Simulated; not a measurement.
# OsO2K2Cl4, PBE: a self-consistent calculation at fixed positions

Program: an electronic-structure code (development build), plane waves with its own PAW datasets. The cell is strained, with displaced atoms. It was generated, and needn't be a real material.

## Input

Lengths are in Å, energies in eV and positions fractional. Keys for the starting density, mixing and convergence are left out.

```yaml
crystal:
  lattice:
    - [-3.476517, 3.381275, 4.365306]
    - [3.478226, -3.602316, 4.543251]
    - [3.362385, 3.488184, -4.541887]
  atoms:
    - { symbol: Os, position: [0.997368, 0.003623, 3.5e-05] }
    - { symbol: O, position: [0.202954, 0.207928, 0.996608] }
    - { symbol: O, position: [0.786145, 0.780726, 0.996824] }
    - { symbol: K, position: [0.756627, 0.253642, 0.506251] }
    - { symbol: K, position: [0.242904, 0.751151, 0.498241] }
    - { symbol: Cl, position: [0.216345, 0.232725, 0.457998] }
    - { symbol: Cl, position: [0.243895, 0.776076, 0.008585] }
    - { symbol: Cl, position: [0.77078, 0.776836, 0.552329] }
    - { symbol: Cl, position: [0.777132, 0.246138, 0.010505] }
kpoints:
  mp_grid: { grid: [4, 4, 4], shift: [0.5, 0.5, 0.0] }
magnetization:
  spin_polarized: false
scf:
  occupations: { method: fermi_dirac }
  lower_state_search: "off"
hamiltonian:
  pseudopotentials: { kind: paw }
  xc: pbe
basis:
  ecutwfc: 420
```

## Result

- Free energy: -19917.9091 eV per cell, -2213.1010 eV per atom (its zero depends on the PAW datasets)
- Energy extrapolated to zero smearing: -19917.8877 eV per cell
- Valence electrons: 74
- k-points at the start of the run: 32
- Spin: not polarised

Electrons near each atom are the smooth valence density's integral over a sphere (radii in Å: Os 1.40, O 0.95, K 1.40, Cl 1.28). The spheres may overlap, only waves up to 11 Å⁻¹ are summed, and the values aren't ionic charges.

| Atom | Electrons |
|---|---|
| Os 1 | 15.66 |
| O 2 | 5.55 |
| O 3 | 5.49 |
| K 4 | 7.81 |
| K 5 | 7.81 |
| Cl 6 | 6.41 |
| Cl 7 | 6.29 |
| Cl 8 | 6.47 |
| Cl 9 | 6.32 |

Long-wave Fourier components of the smooth valence density, as its integral over the cell times exp(-iG·r), in electrons:

| h k l | d, Å | Re | Im |
|---|---|---|---|
| 0 1 -1 | 5.571 | 18.3 | -0.22 |
| 1 0 -1 | 5.425 | 18.1 | 0.37 |
| 0 1 0 | 5.420 | 18.0 | -0.30 |
| 1 0 0 | 5.305 | 19.4 | 0.31 |
| 1 -1 0 | 4.926 | 9.66 | 0.97 |
| 0 0 1 | 4.764 | 9.86 | 0.11 |
| 1 1 -1 | 4.450 | 10.0 | -0.87 |
| 1 -1 1 | 3.430 | 14.8 | 0.76 |
| 1 -1 -1 | 3.419 | 14.6 | -0.83 |
| 0 2 -1 | 3.362 | 12.6 | -0.64 |
| 1 1 -2 | 3.312 | 12.6 | -0.84 |
| 2 0 -1 | 3.245 | 12.3 | 1.56 |
| 1 1 0 | 3.196 | 12.1 | -1.87 |
| 1 -2 1 | 2.976 | 10.2 | 0.60 |

This state isn't known to be the ground state.
